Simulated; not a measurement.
# Be4Pd4, a composed functional: a self-consistent calculation at fixed positions

Program: an electronic-structure code (development build), plane waves with its own PAW datasets. The cell is strained, with displaced atoms. It was generated, and needn't be a real material.

## Input

Lengths are in Å, energies in eV and positions fractional. Keys for the starting density, mixing and convergence are left out.

```yaml
crystal:
  lattice:
    - [2.785567, -0.016454, -2.771615]
    - [0.000309, 5.594574, 0.033217]
    - [2.768335, 0.016763, 2.754382]
  atoms:
    - { symbol: Be, position: [0.992999, 0.999789, 0.998766] }
    - { symbol: Be, position: [0.989506, 0.497082, 0.997404] }
    - { symbol: Be, position: [0.475135, 0.987033, 0.496627] }
    - { symbol: Be, position: [0.524173, 0.504072, 0.497251] }
    - { symbol: Pd, position: [0.997366, 0.230449, 0.506699] }
    - { symbol: Pd, position: [0.017058, 0.74917, 0.470257] }
    - { symbol: Pd, position: [0.529485, 0.245109, 0.993232] }
    - { symbol: Pd, position: [0.505392, 0.755722, 0.988239] }
kpoints:
  mp_grid: { grid: [5, 3, 5], shift: [0.0, 0.5, 0.0] }
magnetization:
  spin_polarized: false
scf:
  occupations: { method: fermi_dirac }
  lower_state_search: "off"
hamiltonian:
  pseudopotentials: { kind: paw }
  xc:
    exchange: { pbe: { weight: 1.0, kappa: 1.239, mu: 0.1923 } }
    correlation: { pbe: { weight: 1.0, beta: 0.0874 } }
basis:
  ecutwfc: 420
```

## Result

- Free energy: -28172.5347 eV per cell, -3521.5668 eV per atom (its zero depends on the PAW datasets)
- Energy extrapolated to zero smearing: -28172.5007 eV per cell
- Valence electrons: 80
- k-points at the start of the run: 38
- Spin: not polarised

Electrons near each atom are the smooth valence density's integral over a sphere (radii in Å: Be 1.31, Pd 1.40). The spheres may overlap, only waves up to 11 Å⁻¹ are summed, and the values aren't ionic charges.

| Atom | Electrons |
|---|---|
| Be 1 | 2.47 |
| Be 2 | 2.28 |
| Be 3 | 2.46 |
| Be 4 | 2.25 |
| Pd 5 | 17.66 |
| Pd 6 | 17.70 |
| Pd 7 | 17.66 |
| Pd 8 | 17.69 |

Long-wave Fourier components of the smooth valence density, as its integral over the cell times exp(-iG·r), in electrons:

| h k l | d, Å | Re | Im |
|---|---|---|---|
| 0 1 0 | 5.594 | 2.91 | 0.24 |
| 1 0 0 | 3.929 | 0.19 | 1.88 |
| 0 0 1 | 3.905 | 0.21 | -0.39 |
| 1 -1 0 | 3.228 | -2.75 | 0.15 |
| 0 1 1 | 3.215 | 1.80 | 0.11 |
| 1 1 0 | 3.203 | 4.01 | -0.39 |
| 0 1 -1 | 3.189 | -3.03 | -0.12 |
| 0 2 0 | 2.797 | -41.6 | -2.60 |
| 1 0 1 | 2.777 | -41.5 | 0.63 |
| 1 0 -1 | 2.763 | -40.7 | 6.21 |
| 1 -1 -1 | 2.489 | 0.49 | -0.05 |
| 1 1 1 | 2.487 | 1.04 | 0.05 |
| 1 -1 1 | 2.487 | -4.58 | 0.27 |
| 1 1 -1 | 2.466 | -3.98 | 0.28 |

This state isn't known to be the ground state.
